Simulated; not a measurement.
# Ba2O6MnW, r2SCAN: a self-consistent calculation at fixed positions

Program: an electronic-structure code (development build), plane waves with its own PAW datasets. The cell is disordered. It was generated, and needn't be a real material.

## Input

Lengths are in Å, energies in eV and positions fractional. Keys for the starting density, mixing and convergence are left out.

```yaml
crystal:
  lattice:
    - [5.472754, 0.281928, 0.245716]
    - [-0.16942, 4.831515, 0.339959]
    - [-0.411943, 0.765896, 5.448183]
  atoms:
    - { symbol: Ba, position: [0.89334, 0.095219, 0.113535] }
    - { symbol: Ba, position: [0.388899, 0.739581, 0.601556] }
    - { symbol: O, position: [0.521433, 0.419028, 0.015453] }
    - { symbol: O, position: [0.436102, 0.125776, 0.215843] }
    - { symbol: O, position: [0.531105, 0.358102, 0.372596] }
    - { symbol: O, position: [0.691707, 0.639501, 0.286144] }
    - { symbol: O, position: [0.325416, 0.004757, 0.978685] }
    - { symbol: O, position: [0.554569, 0.77157, 0.023932] }
    - { symbol: Mn, position: [0.206711, 0.587027, 0.131416] }
    - { symbol: W, position: [0.935792, 0.376443, 0.564225] }
kpoints:
  mp_grid: { grid: [4, 4, 4], shift: [0.0, 0.0, 0.5] }
magnetization:
  spin_polarized: false
scf:
  occupations: { method: cold, width: 0.0135 }
  lower_state_search: "off"
hamiltonian:
  pseudopotentials: { kind: paw }
  xc: r2scan
basis:
  ecutwfc: 500
```

## Result

- Free energy: -29615.0985 eV per cell, -2961.5099 eV per atom (its zero depends on the PAW datasets)
- Energy extrapolated to zero smearing: -29615.0985 eV per cell
- Valence electrons: 85
- k-points at the start of the run: 32
- Spin: not polarised

Electrons near each atom are the smooth valence density's integral over a sphere (radii in Å: Ba 1.40, O 0.95, Mn 1.40, W 1.40). The spheres may overlap, only waves up to 11 Å⁻¹ are summed, and the values aren't ionic charges.

| Atom | Electrons |
|---|---|
| Ba 1 | 7.58 |
| Ba 2 | 7.56 |
| O 3 | 5.61 |
| O 4 | 5.63 |
| O 5 | 5.63 |
| O 6 | 5.69 |
| O 7 | 5.61 |
| O 8 | 5.64 |
| Mn 9 | 14.48 |
| W 10 | 12.20 |

Long-wave Fourier components of the smooth valence density, as the integral over the cell of the density times exp(-iG·r), in electrons:

| h k l | d, Å | Re | Im |
|---|---|---|---|
| 1 0 0 | 5.482 | -11.1 | -6.72 |
| 0 0 1 | 5.392 | 10.5 | -20.7 |
| 0 1 0 | 4.737 | -15.3 | 0.68 |
| 0 1 1 | 4.001 | 7.84 | 11.9 |
| 1 0 -1 | 3.899 | -6.89 | -16.7 |
| 1 0 1 | 3.792 | -10.1 | -3.71 |
| 1 1 0 | 3.629 | 4.34 | -6.01 |
| 1 -1 0 | 3.541 | -10.0 | 6.14 |
| 0 1 -1 | 3.236 | 5.30 | 2.17 |
| 1 1 1 | 3.233 | 15.1 | 8.43 |
| 1 -1 -1 | 3.231 | 6.29 | 6.34 |
| 1 1 -1 | 2.829 | -8.64 | 8.37 |
| 1 -1 1 | 2.747 | 0.52 | -0.59 |
| 2 0 0 | 2.741 | 5.57 | 3.47 |

This state isn't known to be the ground state. Spin polarisation was switched off, and a magnetic state may lie much lower.
